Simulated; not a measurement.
# Cr2Tl2, PBE: a self-consistent calculation at fixed positions

Program: an electronic-structure code (development build), plane waves with its own PAW datasets. The cell is a known structure type with other elements put in, at an estimated volume, with no exact symmetry. It was generated, and needn't be a real material.

## Input

Lengths are in Å, energies in eV and positions fractional. Keys for the starting density, mixing and convergence are left out.

```yaml
crystal:
  lattice:
    - [2.203668, 3.618075, -0.125496]
    - [-2.027125, 3.516148, -0.074956]
    - [-0.066928, -0.153257, 5.487484]
  atoms:
    - { symbol: Cr, position: [0.945488, 0.964522, 0.00582], spin: 2.45, spin_axis: [-0.78795, 0.42564, 0.44494] }
    - { symbol: Cr, position: [0.944961, 0.077787, 0.472813], spin: 2.45, spin_axis: [0.25024, 0.26267, -0.93187] }
    - { symbol: Tl, position: [0.342079, 0.323837, 0.2777] }
    - { symbol: Tl, position: [0.617425, 0.71439, 0.789341] }
kpoints:
  mp_grid: { grid: [5, 5, 4], shift: [0.5, 0.0, 0.0] }
magnetization:
  noncollinear: true
  spin_orbit: false
scf:
  occupations: { method: fermi_dirac }
hamiltonian:
  pseudopotentials: { kind: paw }
  xc: pbe
basis:
  ecutwfc: 420
```

## Result

The moments were held by a constraint that the input above leaves out: spin_locking {"lock_directions": true}.

- Free energy: -29639.3139 eV per cell, -7409.8285 eV per atom (its zero depends on the PAW datasets)
- Energy extrapolated to zero smearing: -29639.2619 eV per cell
- Valence electrons: 54
- k-points at the start of the run: 51
- Spin: spinor wavefunctions
- Total spin moment of the cell: about (-1.9, 2.5, -1.8) μB

Electrons near each atom are the smooth valence density's integral over a sphere (radii in Å: Cr 1.40, Tl 1.40). The spheres may overlap, only waves up to 11 Å⁻¹ are summed, and the values aren't ionic charges. The spin moments are the program's own, under a smooth weight round each atom that overlaps its neighbours', so an atom can show some of a neighbour's spin and they needn't add up to the total.

| Atom | Electrons | Spin moment (x, y, z), μB |
|---|---|---|
| Cr 1 | 13.39 | -2.37, 1.29, 1.32 |
| Cr 2 | 13.29 | 0.75, 0.81, -2.84 |
| Tl 3 | 11.56 | 0.00, 0.02, -0.04 |
| Tl 4 | 11.52 | -0.05, 0.04, 0.01 |

Long-wave Fourier components of the smooth valence density, as its integral over the cell times exp(-iG·r), in electrons:

| h k l | d, Å | Re | Im |
|---|---|---|---|
| 0 0 1 | 5.480 | 0.93 | -2.71 |
| 1 0 0 | 3.713 | 9.14 | 5.81 |
| 0 1 0 | 3.560 | 13.9 | -1.93 |
| 1 1 0 | 3.560 | 10.9 | 4.07 |
| 1 0 -1 | 3.145 | 9.49 | 5.47 |
| 1 1 -1 | 3.063 | -13.3 | 5.67 |
| 1 0 1 | 3.007 | -9.92 | -0.89 |
| 0 1 -1 | 2.998 | 14.4 | 9.37 |
| 0 1 1 | 2.973 | -12.0 | 8.86 |
| 1 1 1 | 2.913 | 9.75 | 2.04 |
| 0 0 2 | 2.740 | 5.67 | 7.41 |
| 1 0 -2 | 2.257 | 19.9 | 6.49 |
| 1 1 -2 | 2.232 | 16.1 | 2.66 |
| 0 1 -2 | 2.181 | 15.2 | -2.22 |
